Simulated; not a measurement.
# Si2Na2As4K4, r2SCAN: a self-consistent calculation at fixed positions

Program: an electronic-structure code (development build), plane waves with its own PAW datasets. The cell is a known structure type with other elements put in, then strained and with its atoms displaced. It was generated, and needn't be a real material.

## Input

Lengths are in Å, energies in eV and positions fractional. Keys for the starting density, mixing and convergence are left out.

```yaml
crystal:
  lattice:
    - [0.042472, -0.147465, 6.503015]
    - [6.836219, 0.03142, 0.043502]
    - [3.431426, 7.695992, -3.395859]
  atoms:
    - { symbol: Si, position: [0.744823, 0.495759, 0.000379] }
    - { symbol: Si, position: [0.250994, 0.503874, 0.996562] }
    - { symbol: Na, position: [0.235205, 0.001111, 0.997452] }
    - { symbol: Na, position: [0.749528, 0.005132, 0.000188] }
    - { symbol: As, position: [0.592849, 0.601584, 0.202344] }
    - { symbol: As, position: [0.397699, 0.389249, 0.813978] }
    - { symbol: As, position: [0.909315, 0.793587, 0.803925] }
    - { symbol: As, position: [0.107613, 0.206577, 0.182503] }
    - { symbol: K, position: [0.825777, 0.419904, 0.652769] }
    - { symbol: K, position: [0.171384, 0.588217, 0.338463] }
    - { symbol: K, position: [0.67744, 0.058913, 0.352458] }
    - { symbol: K, position: [0.317917, 0.922095, 0.652798] }
kpoints:
  mp_grid: { grid: [3, 3, 3], shift: [0.5, 0.5, 0.0] }
magnetization:
  spin_polarized: false
scf:
  occupations: { method: fermi_dirac }
  lower_state_search: "off"
hamiltonian:
  pseudopotentials: { kind: paw }
  xc: r2scan
basis:
  ecutwfc: 500
```

## Result

- Free energy: -29888.5912 eV per cell, -2490.7159 eV per atom (its zero depends on the PAW datasets)
- Energy extrapolated to zero smearing: -29888.5376 eV per cell
- Valence electrons: 122
- k-points at the start of the run: 14
- Spin: not polarised

Electrons near each atom are the smooth valence density's integral over a sphere (radii in Å: Si 1.40, Na 1.40, As 1.40, K 1.40). The spheres may overlap, only waves up to 11 Å⁻¹ are summed, and the values aren't ionic charges.

| Atom | Electrons |
|---|---|
| Si 1 | 3.06 |
| Si 2 | 3.17 |
| Na 3 | 8.34 |
| Na 4 | 8.31 |
| As 5 | 14.02 |
| As 6 | 14.09 |
| As 7 | 14.07 |
| As 8 | 14.08 |
| K 9 | 7.84 |
| K 10 | 7.83 |
| K 11 | 7.83 |
| K 12 | 7.84 |

Long-wave Fourier components of the smooth valence density, as its integral over the cell times exp(-iG·r), in electrons:

| h k l | d, Å | Re | Im |
|---|---|---|---|
| 0 0 1 | 7.601 | 25.5 | 0.03 |
| 0 1 1 | 6.257 | -2.34 | -1.88 |
| 0 1 0 | 6.212 | -2.99 | 0.22 |
| 1 0 -1 | 6.074 | 1.00 | -4.37 |
| 1 0 0 | 5.881 | 1.02 | -1.80 |
| 1 1 0 | 4.741 | 0.10 | 0.84 |
| 1 -1 -1 | 4.679 | -0.10 | 1.08 |
| 0 1 2 | 4.089 | 14.5 | -3.70 |
| 1 0 -2 | 4.085 | 1.83 | 2.65 |
| 1 1 -1 | 4.070 | 21.8 | 0.43 |
| 1 -1 -2 | 4.055 | -21.5 | 0.94 |
| 0 1 -1 | 4.052 | 13.0 | -3.23 |
| 1 1 1 | 3.977 | -21.7 | 0.84 |
| 1 -1 0 | 3.917 | 22.7 | -0.87 |

This state isn't known to be the ground state.
